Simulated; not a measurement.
# Pd2Tl3AuY3, r2SCAN: a self-consistent calculation at fixed positions

Program: an electronic-structure code (development build), plane waves with its own PAW datasets. The cell is a crystal's, with a point defect. It was generated, and needn't be a real material.

## Input

Lengths are in Å, energies in eV and positions fractional. Keys for the starting density, mixing and convergence are left out.

```yaml
crystal:
  lattice:
    - [3.859984, 6.650534, -0.14042]
    - [-3.798727, 6.615167, -0.172924]
    - [0.015736, -0.087583, 3.75753]
  atoms:
    - { symbol: Pd, position: [0.019455, 0.966207, 0.459038] }
    - { symbol: Tl, position: [0.285582, 0.759773, 0.066017] }
    - { symbol: Tl, position: [0.762532, 0.012489, 0.998495] }
    - { symbol: Tl, position: [0.990098, 0.237816, 0.973992] }
    - { symbol: Au, position: [0.355487, 0.337867, 0.027411] }
    - { symbol: Pd, position: [0.64971, 0.679143, 0.008964] }
    - { symbol: "Y", position: [0.570383, 0.418185, 0.551529] }
    - { symbol: "Y", position: [0.395923, 0.019646, 0.409383] }
    - { symbol: "Y", position: [0.988599, 0.647618, 0.553757] }
kpoints:
  mp_grid: { grid: [3, 3, 5], shift: [0.0, 0.5, 0.0] }
magnetization:
  spin_polarized: false
scf:
  occupations: { method: fermi_dirac }
  lower_state_search: "off"
hamiltonian:
  pseudopotentials: { kind: paw }
  xc: r2scan
basis:
  ecutwfc: 500
```

## Result

- Free energy: -73093.2418 eV per cell, -8121.4713 eV per atom (its zero depends on the PAW datasets)
- Energy extrapolated to zero smearing: -73093.1632 eV per cell
- Valence electrons: 127
- k-points at the start of the run: 23
- Spin: not polarised

Electrons near each atom are the smooth valence density's integral over a sphere (radii in Å: Pd 1.40, Tl 1.40, Au 1.40, Y 1.40). The spheres may overlap, only waves up to 11 Å⁻¹ are summed, and the values aren't ionic charges.

| Atom | Electrons |
|---|---|
| Pd 1 | 17.84 |
| Tl 2 | 11.79 |
| Tl 3 | 11.65 |
| Tl 4 | 11.48 |
| Au 5 | 18.08 |
| Pd 6 | 17.45 |
| Y 7 | 8.96 |
| Y 8 | 8.96 |
| Y 9 | 8.89 |

Long-wave Fourier components of the smooth valence density, as its integral over the cell times exp(-iG·r), in electrons:

| h k l | d, Å | Re | Im |
|---|---|---|---|
| 1 0 0 | 6.659 | -0.74 | -2.30 |
| 1 1 0 | 6.627 | 11.9 | 2.81 |
| 0 1 0 | 6.604 | 8.36 | 4.49 |
| 2 1 0 | 3.843 | 21.4 | -3.60 |
| 1 -1 0 | 3.829 | 27.5 | -0.52 |
| 1 2 0 | 3.811 | 23.9 | 2.61 |
| 0 0 1 | 3.754 | 21.0 | -7.86 |
| 1 1 -1 | 3.334 | -10.1 | -2.87 |
| 2 0 0 | 3.329 | 9.36 | 4.82 |
| 2 2 0 | 3.314 | -4.78 | 0.81 |
| 0 1 -1 | 3.308 | -14.8 | 3.50 |
| 0 2 0 | 3.302 | -2.90 | 3.48 |
| 1 0 -1 | 3.293 | -9.65 | 0.06 |
| 1 0 1 | 3.248 | -24.5 | 6.46 |

This state isn't known to be the ground state.
